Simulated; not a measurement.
# Sr2Zn4, r2SCAN: a self-consistent calculation at fixed positions

Program: an electronic-structure code (development build), plane waves with its own PAW datasets. The cell is strained, with displaced atoms. It was generated, and needn't be a real material.

## Input

Lengths are in Å, energies in eV and positions fractional. Keys for the starting density, mixing and convergence are left out.

```yaml
crystal:
  lattice:
    - [-2.428153, 4.039373, 3.954686]
    - [4.91303, -0.013392, 0.048015]
    - [2.406309, 3.807874, -3.737277]
  atoms:
    - { symbol: Sr, position: [0.262592, 0.043359, 0.237484] }
    - { symbol: Sr, position: [0.701204, 0.938196, 0.841286] }
    - { symbol: Zn, position: [0.293022, 0.368576, 0.54937] }
    - { symbol: Zn, position: [0.918315, 0.32106, 0.234881] }
    - { symbol: Zn, position: [0.698218, 0.635095, 0.443982] }
    - { symbol: Zn, position: [0.121711, 0.652007, 0.772752] }
kpoints:
  mp_grid: { grid: [3, 4, 4], shift: [0.0, 0.0, 0.0] }
magnetization:
  spin_polarized: false
scf:
  occupations: { method: tetrahedron }
  lower_state_search: "off"
hamiltonian:
  pseudopotentials: { kind: paw }
  xc: r2scan
basis:
  ecutwfc: 500
```

## Result

- Free energy: -20413.7178 eV per cell, -3402.2863 eV per atom (its zero depends on the PAW datasets)
- Valence electrons: 68
- k-points at the start of the run: 26
- Spin: not polarised

Electrons near each atom are the smooth valence density's integral over a sphere (radii in Å: Sr 1.40, Zn 1.40). The spheres may overlap, only waves up to 11 Å⁻¹ are summed, and the values aren't ionic charges.

| Atom | Electrons |
|---|---|
| Sr 1 | 8.09 |
| Sr 2 | 8.01 |
| Zn 3 | 11.28 |
| Zn 4 | 11.14 |
| Zn 5 | 11.21 |
| Zn 6 | 11.14 |

Long-wave Fourier components of the smooth valence density, as its integral over the cell times exp(-iG·r), in electrons:

| h k l | d, Å | Re | Im |
|---|---|---|---|
| 1 0 0 | 5.664 | 7.93 | -2.71 |
| 0 0 1 | 5.356 | -13.0 | -1.68 |
| 0 1 0 | 4.184 | -11.2 | -0.01 |
| 1 -1 0 | 4.174 | 1.83 | 4.58 |
| 0 1 1 | 4.151 | -0.88 | -0.93 |
| 1 -1 -1 | 4.109 | -12.1 | 5.26 |
| 1 0 1 | 3.919 | 12.6 | 0.17 |
| 1 0 -1 | 3.865 | -0.42 | 4.68 |
| 1 1 0 | 2.897 | -11.0 | -0.97 |
| 1 1 1 | 2.897 | -21.3 | 1.83 |
| 2 -1 0 | 2.887 | -21.5 | 4.03 |
| 2 -1 -1 | 2.854 | -8.48 | -2.24 |
| 2 0 0 | 2.832 | -16.7 | -3.67 |
| 1 -1 1 | 2.825 | -19.3 | -0.56 |

This state isn't known to be the ground state.
